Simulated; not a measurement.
# Na2Cr2S4Nd2Cu2Si2, PBE: a self-consistent calculation at fixed positions

Program: an electronic-structure code (development build), plane waves with its own PAW datasets. The cell is a stack of two films. It was generated, and needn't be a real material.

## Input

Lengths are in Å, energies in eV and positions fractional. Keys for the starting density, mixing and convergence are left out.

```yaml
crystal:
  lattice:
    - [3.958639, -0.019057, 0.011355]
    - [-1.962811, -3.380106, -0.009833]
    - [0.060218, 0.025442, 21.133045]
  atoms:
    - { symbol: Na, position: [0.419865, 0.234444, 0.041093] }
    - { symbol: Na, position: [0.745024, 0.88595, 0.302272] }
    - { symbol: Cr, position: [0.096061, 0.571536, 0.171478] }
    - { symbol: Cr, position: [0.418486, 0.232736, 0.435312] }
    - { symbol: S, position: [0.751711, 0.895125, 0.118136] }
    - { symbol: S, position: [0.103753, 0.56525, 0.379786] }
    - { symbol: S, position: [0.425579, 0.222269, 0.222802] }
    - { symbol: S, position: [0.748009, 0.896424, 0.486038] }
    - { symbol: Nd, position: [0.43782, 0.565206, 0.813911] }
    - { symbol: Nd, position: [0.441812, 0.561659, 0.589714] }
    - { symbol: Cu, position: [0.103655, 0.896818, 0.925724] }
    - { symbol: Cu, position: [0.752005, 0.212725, 0.703294] }
    - { symbol: Si, position: [0.090755, 0.874411, 0.699442] }
    - { symbol: Si, position: [0.754619, 0.21857, 0.923037] }
kpoints:
  mp_grid: { grid: [5, 5, 1], shift: [0.0, 0.0, 0.5] }
magnetization:
  spin_polarized: false
scf:
  occupations: { method: fermi_dirac }
  lower_state_search: "off"
hamiltonian:
  pseudopotentials: { kind: paw }
  xc: pbe
basis:
  ecutwfc: 420
```

## Result

- Free energy: -42522.6085 eV per cell, -3037.3292 eV per atom (its zero depends on the PAW datasets)
- Energy extrapolated to zero smearing: -42521.7276 eV per cell
- Valence electrons: 144
- k-points at the start of the run: 13
- Spin: not polarised

Electrons near each atom are the smooth valence density's integral over a sphere (radii in Å: Na 1.40, Cr 1.40, S 1.32, Nd 1.40, Cu 1.40, Si 1.40). The spheres may overlap, only waves up to 11 Å⁻¹ are summed, and the values aren't ionic charges.

| Atom | Electrons |
|---|---|
| Na 1 | 8.33 |
| Na 2 | 8.32 |
| Cr 3 | 13.11 |
| Cr 4 | 13.11 |
| S 5 | 5.32 |
| S 6 | 5.30 |
| S 7 | 5.32 |
| S 8 | 5.42 |
| Nd 9 | 11.45 |
| Nd 10 | 11.55 |
| Cu 11 | 18.80 |
| Cu 12 | 18.87 |
| Si 13 | 3.49 |
| Si 14 | 3.44 |

Long-wave Fourier components of the smooth valence density, as its integral over the cell times exp(-iG·r), in electrons:

| h k l | d, Å | Re | Im |
|---|---|---|---|
| 0 0 1 | 21.133 | 2.16 | 9.29 |
| 0 0 2 | 10.566 | -5.19 | 1.77 |
| 0 0 3 | 7.044 | -1.34 | -1.92 |
| 0 0 4 | 5.283 | -6.14 | 31.9 |
| 0 0 5 | 4.226 | -8.90 | 6.21 |
| 0 0 6 | 3.522 | -9.61 | -1.08 |
| 1 0 0 | 3.433 | -7.68 | -2.86 |
| 1 -1 0 | 3.404 | 1.78 | -7.49 |
| 1 0 1 | 3.390 | 9.62 | -17.6 |
| 0 1 0 | 3.389 | 3.89 | -6.18 |
| 1 0 -1 | 3.386 | 25.5 | -9.01 |
| 1 -1 1 | 3.364 | -3.94 | -19.2 |
| 1 -1 -1 | 3.357 | 1.68 | -13.1 |
| 0 1 -1 | 3.348 | 0.92 | 8.87 |

This state isn't known to be the ground state.
